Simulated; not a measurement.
# F6CrHg, a composed functional: a self-consistent calculation at fixed positions

Program: an electronic-structure code (development build), plane waves with its own PAW datasets. The cell is a slab in vacuum. It was generated, and needn't be a real material.

## Input

Lengths are in Å, energies in eV and positions fractional. Keys for the starting density, mixing and convergence are left out.

```yaml
crystal:
  lattice:
    - [5.247979, 0.0, 0.0]
    - [-0.120766, -5.647269, 0.0]
    - [0.0, 0.0, 12.3447]
  atoms:
    - { symbol: F, position: [0.133239, 0.779431, 0.037591] }
    - { symbol: F, position: [0.66803, 0.636994, 0.140601] }
    - { symbol: F, position: [0.212752, 0.428979, 0.269664] }
    - { symbol: F, position: [0.568242, 0.073681, 0.145525] }
    - { symbol: F, position: [0.027876, 0.091302, 0.042144] }
    - { symbol: F, position: [0.977133, 0.922441, 0.234388] }
    - { symbol: Cr, position: [0.879347, 0.874307, 0.101841] }
    - { symbol: Hg, position: [0.352803, 0.349021, 0.097081] }
kpoints:
  mp_grid: { grid: [4, 3, 1], shift: [0.5, 0.0, 0.0] }
magnetization:
  spin_polarized: true
scf:
  occupations: { method: fermi_dirac, width: 0.1044 }
hamiltonian:
  pseudopotentials: { kind: paw }
  xc: { exchange: r2scan, correlation: pbe }
basis:
  ecutwfc: 500
```

## Result

- Free energy: -22062.4399 eV per cell, -2757.8050 eV per atom (its zero depends on the PAW datasets)
- Energy extrapolated to zero smearing: -22062.4014 eV per cell
- Valence electrons: 76
- k-points at the start of the run: 6
- Spin: collinear
- Total spin moment of the cell: about 2.0 μB

Electrons near each atom are the smooth valence density's integral over a sphere (radii in Å: F 0.96, Cr 1.40, Hg 1.40). The spheres may overlap, only waves up to 11 Å⁻¹ are summed, and the values aren't ionic charges. The spin moments are the program's own, from other spheres that don't overlap.

| Atom | Electrons | Spin moment, μB |
|---|---|---|
| F 1 | 6.87 | 0.06 |
| F 2 | 6.75 | 0.01 |
| F 3 | 6.57 | -0.16 |
| F 4 | 6.75 | 0.02 |
| F 5 | 6.92 | 0.00 |
| F 6 | 6.69 | -0.03 |
| Cr 7 | 16.18 | 1.54 |
| Hg 8 | 18.36 | 0.00 |

Long-wave Fourier components of the smooth valence density, as its integral over the cell times exp(-iG·r), in electrons:

| h k l | d, Å | Re | Im |
|---|---|---|---|
| 0 0 1 | 12.345 | 48.1 | -47.3 |
| 0 0 2 | 6.172 | 4.91 | -47.0 |
| 0 1 0 | 5.647 | 6.57 | -0.24 |
| 1 0 0 | 5.247 | 8.05 | -8.47 |
| 0 1 1 | 5.135 | 6.71 | -1.77 |
| 0 1 -1 | 5.135 | 7.76 | 2.57 |
| 1 0 1 | 4.829 | 0.73 | -6.75 |
| 1 0 -1 | 4.829 | 6.87 | -1.41 |
| 0 1 2 | 4.167 | 4.08 | -5.92 |
| 0 1 -2 | 4.167 | 4.18 | 5.97 |
| 0 0 3 | 4.115 | -9.22 | -26.8 |
| 1 0 2 | 3.998 | 5.26 | -0.04 |
| 1 0 -2 | 3.998 | 0.16 | -7.53 |
| 1 -1 0 | 3.885 | 33.7 | -0.60 |

This state isn't known to be the ground state.
